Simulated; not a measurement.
# Ta2I4O2, r2SCAN: a self-consistent calculation at fixed positions

Program: an electronic-structure code (development build), plane waves with its own PAW datasets. The cell is disordered. It was generated, and needn't be a real material.

## Input

Lengths are in Å, energies in eV and positions fractional. Keys for the starting density, mixing and convergence are left out.

```yaml
crystal:
  lattice:
    - [5.791648, 0.742219, -0.697022]
    - [0.798767, 6.306103, 1.159968]
    - [-0.946134, -0.991269, 6.329867]
  atoms:
    - { symbol: Ta, position: [0.905086, 0.773273, 0.021448] }
    - { symbol: Ta, position: [0.563531, 0.239349, 0.508331] }
    - { symbol: I, position: [0.103504, 0.018832, 0.458872] }
    - { symbol: I, position: [0.403373, 0.163405, 0.977734] }
    - { symbol: I, position: [0.738628, 0.698804, 0.493269] }
    - { symbol: I, position: [0.357682, 0.628861, 0.792326] }
    - { symbol: O, position: [0.834959, 0.363664, 0.905314] }
    - { symbol: O, position: [0.675501, 0.459179, 0.161487] }
kpoints:
  mp_grid: { grid: [4, 3, 3], shift: [0.5, 0.0, 0.0] }
magnetization:
  spin_polarized: false
scf:
  occupations: { method: fermi_dirac }
  lower_state_search: "off"
hamiltonian:
  pseudopotentials: { kind: paw }
  xc: r2scan
basis:
  ecutwfc: 500
```

## Result

- Free energy: -51121.6358 eV per cell, -6390.2045 eV per atom (its zero depends on the PAW datasets)
- Energy extrapolated to zero smearing: -51121.4413 eV per cell
- Valence electrons: 106
- k-points at the start of the run: 18
- Spin: not polarised

Electrons near each atom are the smooth valence density's integral over a sphere (radii in Å: Ta 1.40, I 1.40, O 0.95). The spheres may overlap, only waves up to 11 Å⁻¹ are summed, and the values aren't ionic charges.

| Atom | Electrons |
|---|---|
| Ta 1 | 10.47 |
| Ta 2 | 10.50 |
| I 3 | 15.00 |
| I 4 | 14.97 |
| I 5 | 14.98 |
| I 6 | 14.96 |
| O 7 | 5.31 |
| O 8 | 5.33 |

Long-wave Fourier components of the smooth valence density, as the integral over the cell of the density times exp(-iG·r), in electrons:

| h k l | d, Å | Re | Im |
|---|---|---|---|
| 0 1 0 | 6.280 | 0.52 | 4.43 |
| 0 0 1 | 6.202 | -2.83 | 9.38 |
| 1 0 0 | 5.488 | -10.9 | 5.79 |
| 1 0 -1 | 4.864 | -17.0 | 2.27 |
| 1 1 0 | 4.719 | 2.55 | 0.10 |
| 0 1 1 | 4.589 | -13.8 | -14.5 |
| 0 1 -1 | 4.255 | -4.15 | 2.47 |
| 1 1 -1 | 4.158 | -4.43 | 4.72 |
| 1 -1 0 | 3.721 | 18.6 | -27.4 |
| 1 0 1 | 3.624 | 4.79 | -15.2 |
| 1 -1 -1 | 3.594 | -0.45 | 6.99 |
| 1 1 1 | 3.451 | -11.1 | 16.9 |
| 0 2 0 | 3.140 | -13.4 | -20.6 |
| 1 0 -2 | 3.111 | -4.56 | 10.3 |

This state isn't known to be the ground state.
